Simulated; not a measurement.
# Mn2Se2, a composed functional: a self-consistent calculation at fixed positions

Program: an electronic-structure code (development build), plane waves with its own PAW datasets. The cell is a known structure type with other elements put in, at an estimated volume. It was generated, and needn't be a real material.

## Input

Lengths are in Å, energies in eV and positions fractional. Keys for the starting density, mixing and convergence are left out.

```yaml
crystal:
  lattice:
    - [1.934388, 3.350454, 0.0]
    - [-1.934388, 3.350454, 0.0]
    - [0.0, 0.0, 5.934556]
  atoms:
    - { symbol: Mn, position: [0.0, 0.0, 0.0] }
    - { symbol: Mn, position: [0.0, 0.0, 0.5] }
    - { symbol: Se, position: [0.33333, 0.33334, 0.25] }
    - { symbol: Se, position: [0.66666, 0.66667, 0.75] }
kpoints:
  mp_grid: { grid: [5, 5, 3], shift: [0.0, 0.0, 0.0] }
magnetization:
  spin_polarized: false
scf:
  occupations: { method: fermi_dirac }
  lower_state_search: "off"
hamiltonian:
  pseudopotentials: { kind: paw }
  xc: { exchange: r2scan, correlation: pbe }
basis:
  ecutwfc: 500
```

## Result

- Free energy: -18760.5682 eV per cell, -4690.1421 eV per atom (its zero depends on the PAW datasets)
- Energy extrapolated to zero smearing: -18760.4658 eV per cell
- Valence electrons: 62
- k-points at the start of the run: 10
- Spin: not polarised

Electrons near each atom are the smooth valence density's integral over a sphere (radii in Å: Mn 1.40, Se 1.40). The spheres may overlap, only waves up to 11 Å⁻¹ are summed, and the values aren't ionic charges.

| Atom | Electrons |
|---|---|
| Mn 1 | 14.12 |
| Mn 2 | 14.12 |
| Se 3 | 15.11 |
| Se 4 | 15.11 |

Long-wave Fourier components of the smooth valence density, as its integral over the cell times exp(-iG·r), in electrons:

| h k l | d, Å | Re | Im |
|---|---|---|---|
| 1 0 0 | 3.350 | 10.4 | 0.00 |
| 0 1 0 | 3.350 | 10.4 | 0.00 |
| 1 1 0 | 3.350 | 10.4 | 0.00 |
| 0 0 2 | 2.967 | -1.01 | 0.00 |
| 1 0 1 | 2.918 | -18.4 | 0.00 |
| 1 0 -1 | 2.918 | 18.4 | 0.00 |
| 0 1 1 | 2.918 | -18.4 | 0.00 |
| 0 1 -1 | 2.918 | 18.4 | 0.00 |
| 1 1 1 | 2.918 | 18.4 | 0.00 |
| 1 1 -1 | 2.918 | -18.4 | 0.00 |
| 1 0 2 | 2.221 | 25.2 | 0.00 |
| 1 0 -2 | 2.221 | 25.2 | 0.00 |
| 0 1 2 | 2.221 | 25.2 | 0.00 |
| 0 1 -2 | 2.221 | 25.2 | 0.00 |

This state isn't known to be the ground state.
